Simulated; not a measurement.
# Ca2Mn2Bi4, PBE: a self-consistent calculation at fixed positions

Program: an electronic-structure code (development build), plane waves with its own PAW datasets. The cell is strained, with displaced atoms. It was generated, and needn't be a real material.

## Input

Lengths are in Å, energies in eV and positions fractional. Keys for the starting density, mixing and convergence are left out.

```yaml
crystal:
  lattice:
    - [4.500842, 0.004505, 0.003665]
    - [0.004505, 4.507161, -0.00425]
    - [0.009024, -0.010464, 11.109337]
  atoms:
    - { symbol: Ca, position: [0.978969, 0.503388, 0.714583] }
    - { symbol: Ca, position: [0.489581, 0.025381, 0.261717] }
    - { symbol: Mn, position: [0.0391, 0.972002, 0.996164] }
    - { symbol: Mn, position: [0.444017, 0.497916, 0.999376] }
    - { symbol: Bi, position: [0.994639, 0.999117, 0.504949] }
    - { symbol: Bi, position: [0.497403, 0.509458, 0.49542] }
    - { symbol: Bi, position: [0.037124, 0.531132, 0.161837] }
    - { symbol: Bi, position: [0.526075, 0.969236, 0.829395] }
kpoints:
  mp_grid: { grid: [4, 4, 2], shift: [0.0, 0.5, 0.0] }
magnetization:
  spin_polarized: false
scf:
  occupations: { method: fermi_dirac }
  lower_state_search: "off"
hamiltonian:
  pseudopotentials: { kind: paw }
  xc: pbe
basis:
  ecutwfc: 420
```

## Result

- Free energy: -61016.5291 eV per cell, -7627.0661 eV per atom (its zero depends on the PAW datasets)
- Energy extrapolated to zero smearing: -61016.3406 eV per cell
- Valence electrons: 110
- k-points at the start of the run: 16
- Spin: not polarised

Electrons near each atom are the smooth valence density's integral over a sphere (radii in Å: Ca 1.40, Mn 1.40, Bi 1.40). The spheres may overlap, only waves up to 11 Å⁻¹ are summed, and the values aren't ionic charges.

| Atom | Electrons |
|---|---|
| Ca 1 | 8.43 |
| Ca 2 | 8.38 |
| Mn 3 | 14.09 |
| Mn 4 | 14.13 |
| Bi 5 | 12.90 |
| Bi 6 | 12.90 |
| Bi 7 | 12.97 |
| Bi 8 | 12.89 |

Long-wave Fourier components of the smooth valence density, as its integral over the cell times exp(-iG·r), in electrons:

| h k l | d, Å | Re | Im |
|---|---|---|---|
| 0 0 1 | 11.109 | 12.2 | 0.63 |
| 0 0 2 | 5.555 | 23.7 | -2.26 |
| 0 1 0 | 4.507 | -0.29 | 6.03 |
| 1 0 0 | 4.501 | 0.22 | -7.49 |
| 0 1 -1 | 4.179 | 1.70 | -1.58 |
| 1 0 1 | 4.174 | -5.11 | -11.2 |
| 0 1 1 | 4.174 | -0.99 | 8.39 |
| 1 0 -1 | 4.169 | 4.64 | -4.87 |
| 0 0 3 | 3.703 | -9.51 | 0.68 |
| 0 1 -2 | 3.503 | -1.69 | -17.0 |
| 1 0 2 | 3.500 | -0.73 | -26.6 |
| 0 1 2 | 3.497 | -1.29 | 20.1 |
| 1 0 -2 | 3.494 | 4.39 | 13.0 |
| 1 1 0 | 3.188 | 9.91 | 6.22 |

This state isn't known to be the ground state.
